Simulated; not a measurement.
# AsBO4, a composed functional: a self-consistent calculation at fixed positions

Program: an electronic-structure code (development build), plane waves with its own PAW datasets. The cell matches entry 1010300 of the Crystallography Open Database, at 0.985 times its volume per atom.

## Input

Lengths are in Å, energies in eV and positions fractional. Keys for the starting density, mixing and convergence are left out.

```yaml
crystal:
  lattice:
    - [-2.21750154, 2.21750154, 3.38047117]
    - [2.21750154, -2.21750154, 3.38047117]
    - [2.21750154, 2.21750154, -3.38047117]
  atoms:
    - { symbol: As, position: [0.0, 0.0, 0.0] }
    - { symbol: B, position: [0.75, 0.25, 0.5] }
    - { symbol: O, position: [0.4, 0.3, 0.42] }
    - { symbol: O, position: [0.7, 0.12, 0.1] }
    - { symbol: O, position: [0.88, 0.98, 0.58] }
    - { symbol: O, position: [0.02, 0.6, 0.9] }
kpoints:
  mp_grid: { grid: [5, 5, 6], shift: [0.5, 0.5, 0.0] }
magnetization:
  spin_polarized: false
scf:
  occupations: { method: fermi_dirac }
  lower_state_search: "off"
hamiltonian:
  pseudopotentials: { kind: paw }
  xc:
    exchange: { pbe: { weight: 1.0, kappa: 1.076, mu: 0.2635 } }
    correlation: lyp
basis:
  ecutwfc: 420
```

## Result

- Free energy: -7329.4311 eV per cell, -1221.5718 eV per atom (its zero depends on the PAW datasets)
- Energy extrapolated to zero smearing: -7329.4311 eV per cell
- Valence electrons: 42
- k-points at the start of the run: 76
- Spin: not polarised

Electrons near each atom are the smooth valence density's integral over a sphere (radii in Å: As 1.40, B 1.15, O 0.95). The spheres may overlap, only waves up to 11 Å⁻¹ are summed, and the values aren't ionic charges.

| Atom | Electrons |
|---|---|
| As 1 | 17.29 |
| B 2 | 4.86 |
| O 3 | 5.98 |
| O 4 | 5.98 |
| O 5 | 5.98 |
| O 6 | 5.98 |

Long-wave Fourier components of the smooth valence density, as its integral over the cell times exp(-iG·r), in electrons:

| h k l | d, Å | Re | Im |
|---|---|---|---|
| 1 0 0 | 3.708 | 13.9 | 6.07 |
| 0 1 0 | 3.708 | 13.9 | -6.07 |
| 0 1 -1 | 3.708 | 13.9 | 6.07 |
| 1 0 -1 | 3.708 | 13.9 | -6.07 |
| 1 1 -1 | 3.381 | 5.52 | 0.00 |
| 0 0 1 | 3.136 | 8.22 | 0.00 |
| 1 -1 0 | 3.136 | 8.22 | 0.00 |
| 1 1 0 | 2.299 | 8.89 | 12.1 |
| 0 2 -1 | 2.299 | 8.89 | -12.1 |
| 1 1 -2 | 2.299 | 8.89 | 12.1 |
| 2 0 -1 | 2.299 | 8.89 | -12.1 |
| 1 -1 1 | 2.217 | -1.34 | 0.00 |
| 1 -1 -1 | 2.217 | -1.34 | 0.00 |
| 1 2 -2 | 2.009 | 4.62 | 1.41 |

This state isn't known to be the ground state.
